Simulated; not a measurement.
# Ga4Se4N, a composed functional: a self-consistent calculation at fixed positions

Program: an electronic-structure code (development build), plane waves with its own PAW datasets. The cell is a crystal's, with a point defect. It was generated, and needn't be a real material.

## Input

Lengths are in Å, energies in eV and positions fractional. Keys for the starting density, mixing and convergence are left out.

```yaml
crystal:
  lattice:
    - [1.903411, 3.226509, 0.01152]
    - [-1.852573, 3.197158, 0.034121]
    - [-0.09612, 0.112071, 15.451435]
  atoms:
    - { symbol: Ga, position: [0.034847, 0.970438, 0.078828] }
    - { symbol: Ga, position: [0.049058, 0.986249, 0.929586] }
    - { symbol: Se, position: [0.299877, 0.356949, 0.660249] }
    - { symbol: Se, position: [0.333321, 0.310746, 0.347983] }
    - { symbol: Se, position: [0.687282, 0.634927, 0.160079] }
    - { symbol: Se, position: [0.710268, 0.64078, 0.843674] }
    - { symbol: Ga, position: [0.619476, 0.595292, 0.586216] }
    - { symbol: Ga, position: [0.711816, 0.582766, 0.431394] }
    - { symbol: "N", position: [0.667575, 0.636584, 0.988727] }
kpoints:
  mp_grid: { grid: [6, 6, 2], shift: [0.5, 0.5, 0.0] }
magnetization:
  spin_polarized: false
scf:
  occupations: { method: cold, width: 0.1542 }
  lower_state_search: "off"
hamiltonian:
  pseudopotentials: { kind: paw }
  xc:
    exchange: { pbe: { weight: 1.0, kappa: 0.78, mu: 0.254 } }
    correlation: pbesol
total_charge: 2
basis:
  ecutwfc: 420
```

## Result

- Free energy: -37586.8785 eV per cell, -4176.3198 eV per atom (its zero depends on the PAW datasets)
- Energy extrapolated to zero smearing: -37586.8812 eV per cell
- Valence electrons: 119
- k-points at the start of the run: 36
- Spin: not polarised

Electrons near each atom are the smooth valence density's integral over a sphere (radii in Å: Ga 1.40, Se 1.40, N 1.02). The spheres may overlap, only waves up to 11 Å⁻¹ are summed, and the values aren't ionic charges.

| Atom | Electrons |
|---|---|
| Ga 1 | 12.01 |
| Ga 2 | 12.09 |
| Se 3 | 15.06 |
| Se 4 | 14.85 |
| Se 5 | 14.85 |
| Se 6 | 14.86 |
| Ga 7 | 12.23 |
| Ga 8 | 11.97 |
| N 9 | 4.48 |

Long-wave Fourier components of the smooth valence density, as its integral over the cell times exp(-iG·r), in electrons:

| h k l | d, Å | Re | Im |
|---|---|---|---|
| 0 0 1 | 15.449 | 4.77 | 1.23 |
| 0 0 2 | 7.725 | 8.92 | -0.74 |
| 0 0 3 | 5.150 | 5.18 | -0.14 |
| 0 0 4 | 3.862 | -43.8 | 5.92 |
| 1 0 0 | 3.264 | -9.16 | 14.5 |
| 0 1 0 | 3.220 | -25.6 | 12.9 |
| 1 1 0 | 3.211 | -8.09 | -24.6 |
| 1 0 -1 | 3.196 | 22.1 | 8.26 |
| 1 0 1 | 3.192 | 24.9 | 7.77 |
| 0 1 1 | 3.163 | 24.7 | 12.9 |
| 1 1 1 | 3.153 | 16.9 | -9.36 |
| 0 1 -1 | 3.141 | 27.9 | 19.3 |
| 1 1 -1 | 3.135 | 16.7 | -10.4 |
| 0 0 5 | 3.090 | 5.33 | -0.79 |

This state isn't known to be the ground state.
